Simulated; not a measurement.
# Gd2Mo2C3, PBE: a self-consistent calculation at fixed positions

Program: an electronic-structure code (development build), plane waves with its own PAW datasets. The cell matches entry 8102897 of the Crystallography Open Database, at 1.040 times its volume per atom.

## Input

Lengths are in Å, energies in eV and positions fractional. Keys for the starting density, mixing and convergence are left out.

```yaml
crystal:
  lattice:
    - [0.0, 3.401212, 0.0]
    - [6.01227, -1.700606, 0.0]
    - [2.288471, 0.0, -5.362651]
  atoms:
    - { symbol: Gd, position: [0.39147, 0.78294, 0.81937] }
    - { symbol: Gd, position: [0.60853, 0.21706, 0.18063] }
    - { symbol: Mo, position: [0.15766, 0.31532, 0.6741] }
    - { symbol: Mo, position: [0.84234, 0.68468, 0.3259] }
    - { symbol: C, position: [0.2512, 0.5024, 0.268] }
    - { symbol: C, position: [0.7488, 0.4976, 0.732] }
    - { symbol: C, position: [0.0, 0.0, 0.0] }
kpoints:
  mp_grid: { grid: [6, 3, 4], shift: [0.5, 0.5, 0.5] }
magnetization:
  spin_polarized: false
scf:
  occupations: { method: fermi_dirac }
  lower_state_search: "off"
hamiltonian:
  pseudopotentials: { kind: paw }
  xc: pbe
basis:
  ecutwfc: 420
```

## Result

- Free energy: -29317.2018 eV per cell, -4188.1717 eV per atom (its zero depends on the PAW datasets)
- Energy extrapolated to zero smearing: -29316.4262 eV per cell
- Valence electrons: 76
- k-points at the start of the run: 36
- Spin: not polarised

Electrons near each atom are the smooth valence density's integral over a sphere (radii in Å: Gd 1.40, Mo 1.40, C 1.06). The spheres may overlap, only waves up to 11 Å⁻¹ are summed, and the values aren't ionic charges.

| Atom | Electrons |
|---|---|
| Gd 1 | 15.93 |
| Gd 2 | 15.93 |
| Mo 3 | 12.91 |
| Mo 4 | 12.91 |
| C 5 | 3.84 |
| C 6 | 3.84 |
| C 7 | 3.78 |

Long-wave Fourier components of the smooth valence density, as its integral over the cell times exp(-iG·r), in electrons:

| h k l | d, Å | Re | Im |
|---|---|---|---|
| 0 1 0 | 5.530 | -6.54 | 0.00 |
| 0 0 1 | 5.363 | 4.81 | 0.00 |
| 0 1 1 | 4.938 | 3.19 | 0.00 |
| 0 1 -1 | 3.263 | 14.5 | 0.00 |
| 1 0 0 | 3.251 | -5.69 | 0.00 |
| 1 -1 0 | 3.251 | -5.69 | 0.00 |
| 0 2 1 | 2.980 | -19.1 | 0.00 |
| 1 0 1 | 2.934 | 10.1 | 0.00 |
| 1 -1 -1 | 2.934 | 10.1 | 0.00 |
| 0 1 2 | 2.901 | -18.8 | 0.00 |
| 0 2 0 | 2.765 | -20.9 | 0.00 |
| 0 0 2 | 2.681 | -21.9 | 0.00 |
| 1 0 -1 | 2.648 | -24.0 | 0.00 |
| 1 -1 1 | 2.648 | -24.0 | 0.00 |

This state isn't known to be the ground state.
